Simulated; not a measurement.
# Ir2Eu4Ga6, a composed functional: a self-consistent calculation at fixed positions

Program: an electronic-structure code (development build), plane waves with its own PAW datasets. The cell is strained, with displaced atoms. It was generated, and needn't be a real material.

## Input

Lengths are in Å, energies in eV and positions fractional. Keys for the starting density, mixing and convergence are left out.

```yaml
crystal:
  lattice:
    - [5.61967, -0.037165, 0.075498]
    - [-2.842021, 4.94203, -0.054628]
    - [0.115552, -0.02983, 8.697811]
  atoms:
    - { symbol: Ir, position: [0.004739, 0.006652, 0.000534] }
    - { symbol: Ir, position: [0.995614, 0.01682, 0.483213] }
    - { symbol: Eu, position: [0.656456, 0.316158, 0.567145] }
    - { symbol: Eu, position: [0.342264, 0.678797, 0.041291] }
    - { symbol: Eu, position: [0.670076, 0.341677, 0.960212] }
    - { symbol: Eu, position: [0.329774, 0.644294, 0.44969] }
    - { symbol: Ga, position: [0.285896, 0.142083, 0.248518] }
    - { symbol: Ga, position: [0.117369, 0.306451, 0.748873] }
    - { symbol: Ga, position: [0.822561, 0.098371, 0.271624] }
    - { symbol: Ga, position: [0.680216, 0.842103, 0.734777] }
    - { symbol: Ga, position: [0.809328, 0.681992, 0.255279] }
    - { symbol: Ga, position: [0.166089, 0.880588, 0.741862] }
kpoints:
  mp_grid: { grid: [4, 4, 2], shift: [0.0, 0.0, 0.0] }
magnetization:
  spin_polarized: false
scf:
  occupations: { method: fermi_dirac }
  lower_state_search: "off"
hamiltonian:
  pseudopotentials: { kind: paw }
  xc: { exchange: b88, correlation: none }
basis:
  ecutwfc: 420
```

## Result

- Free energy: -80970.3137 eV per cell, -6747.5261 eV per atom (its zero depends on the PAW datasets)
- Energy extrapolated to zero smearing: -80969.4854 eV per cell
- Valence electrons: 180
- k-points at the start of the run: 20
- Spin: not polarised

Electrons near each atom are the smooth valence density's integral over a sphere (radii in Å: Ir 1.40, Eu 1.40, Ga 1.40). The spheres may overlap, only waves up to 11 Å⁻¹ are summed, and the values aren't ionic charges.

| Atom | Electrons |
|---|---|
| Ir 1 | 15.97 |
| Ir 2 | 16.19 |
| Eu 3 | 14.85 |
| Eu 4 | 14.83 |
| Eu 5 | 14.82 |
| Eu 6 | 14.87 |
| Ga 7 | 12.33 |
| Ga 8 | 12.26 |
| Ga 9 | 12.58 |
| Ga 10 | 12.23 |
| Ga 11 | 12.31 |
| Ga 12 | 12.20 |

Long-wave Fourier components of the smooth valence density, as its integral over the cell times exp(-iG·r), in electrons:

| h k l | d, Å | Re | Im |
|---|---|---|---|
| 0 0 1 | 8.695 | -2.63 | -0.28 |
| 0 1 0 | 4.923 | 22.9 | -1.42 |
| 1 -1 0 | 4.907 | 22.5 | 5.89 |
| 1 0 0 | 4.852 | 15.8 | 2.40 |
| 0 0 2 | 4.348 | 2.46 | 0.56 |
| 1 -1 1 | 4.323 | -2.13 | -12.5 |
| 0 1 -1 | 4.296 | -3.71 | 4.29 |
| 1 0 1 | 4.273 | 1.96 | -0.92 |
| 0 1 1 | 4.272 | 0.37 | -0.47 |
| 1 -1 -1 | 4.226 | -0.51 | 2.69 |
| 1 0 -1 | 4.202 | -4.01 | -1.94 |
| 1 -1 2 | 3.298 | -17.2 | 4.26 |
| 1 0 2 | 3.270 | -8.08 | 2.68 |
| 0 1 -2 | 3.269 | -13.5 | -3.23 |

This state isn't known to be the ground state.
